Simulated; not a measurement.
# Gd2Pd2, PBE: a self-consistent calculation at fixed positions

Program: an electronic-structure code (development build), plane waves with its own PAW datasets. The cell is strained, with displaced atoms. It was generated, and needn't be a real material.

## Input

Lengths are in Å, energies in eV and positions fractional. Keys for the starting density, mixing and convergence are left out.

```yaml
crystal:
  lattice:
    - [3.673997, -0.001614, -0.036233]
    - [1.839278, -5.304268, 0.046655]
    - [0.044108, 0.055845, -4.503331]
  atoms:
    - { symbol: Gd, position: [0.104954, 0.734753, 0.752641] }
    - { symbol: Gd, position: [0.845358, 0.294894, 0.17704] }
    - { symbol: Pd, position: [0.445264, 0.160525, 0.6558] }
    - { symbol: Pd, position: [0.621843, 0.885802, 0.21797] }
kpoints:
  mp_grid: { grid: [5, 4, 4], shift: [0.5, 0.5, 0.5] }
magnetization:
  spin_polarized: false
scf:
  occupations: { method: fermi_dirac }
  lower_state_search: "off"
hamiltonian:
  pseudopotentials: { kind: paw }
  xc: pbe
basis:
  ecutwfc: 420
```

## Result

- Free energy: -32598.4784 eV per cell, -8149.6196 eV per atom (its zero depends on the PAW datasets)
- Energy extrapolated to zero smearing: -32597.6296 eV per cell
- Valence electrons: 72
- k-points at the start of the run: 40
- Spin: not polarised

Electrons near each atom are the smooth valence density's integral over a sphere (radii in Å: Gd 1.40, Pd 1.40). The spheres may overlap, only waves up to 11 Å⁻¹ are summed, and the values aren't ionic charges.

| Atom | Electrons |
|---|---|
| Gd 1 | 15.95 |
| Gd 2 | 15.95 |
| Pd 3 | 17.48 |
| Pd 4 | 17.53 |

Long-wave Fourier components of the smooth valence density, as its integral over the cell times exp(-iG·r), in electrons:

| h k l | d, Å | Re | Im |
|---|---|---|---|
| 0 1 0 | 5.302 | 14.5 | -2.43 |
| 0 0 1 | 4.502 | 1.04 | -0.79 |
| 0 1 -1 | 3.474 | 1.10 | 5.03 |
| 1 1 0 | 3.472 | -9.29 | 9.51 |
| 1 0 0 | 3.470 | -5.51 | 7.13 |
| 0 1 1 | 3.391 | -7.61 | 0.98 |
| 1 0 1 | 2.784 | 30.6 | 9.05 |
| 1 1 1 | 2.764 | -14.7 | -3.65 |
| 1 1 -1 | 2.736 | 25.3 | -9.92 |
| 1 0 -1 | 2.713 | -16.7 | 5.01 |
| 0 2 0 | 2.651 | -20.4 | 4.20 |
| 1 2 0 | 2.549 | -23.2 | 4.24 |
| 1 -1 0 | 2.546 | -17.8 | -3.56 |
| 0 2 -1 | 2.309 | -21.5 | 14.4 |

This state isn't known to be the ground state.
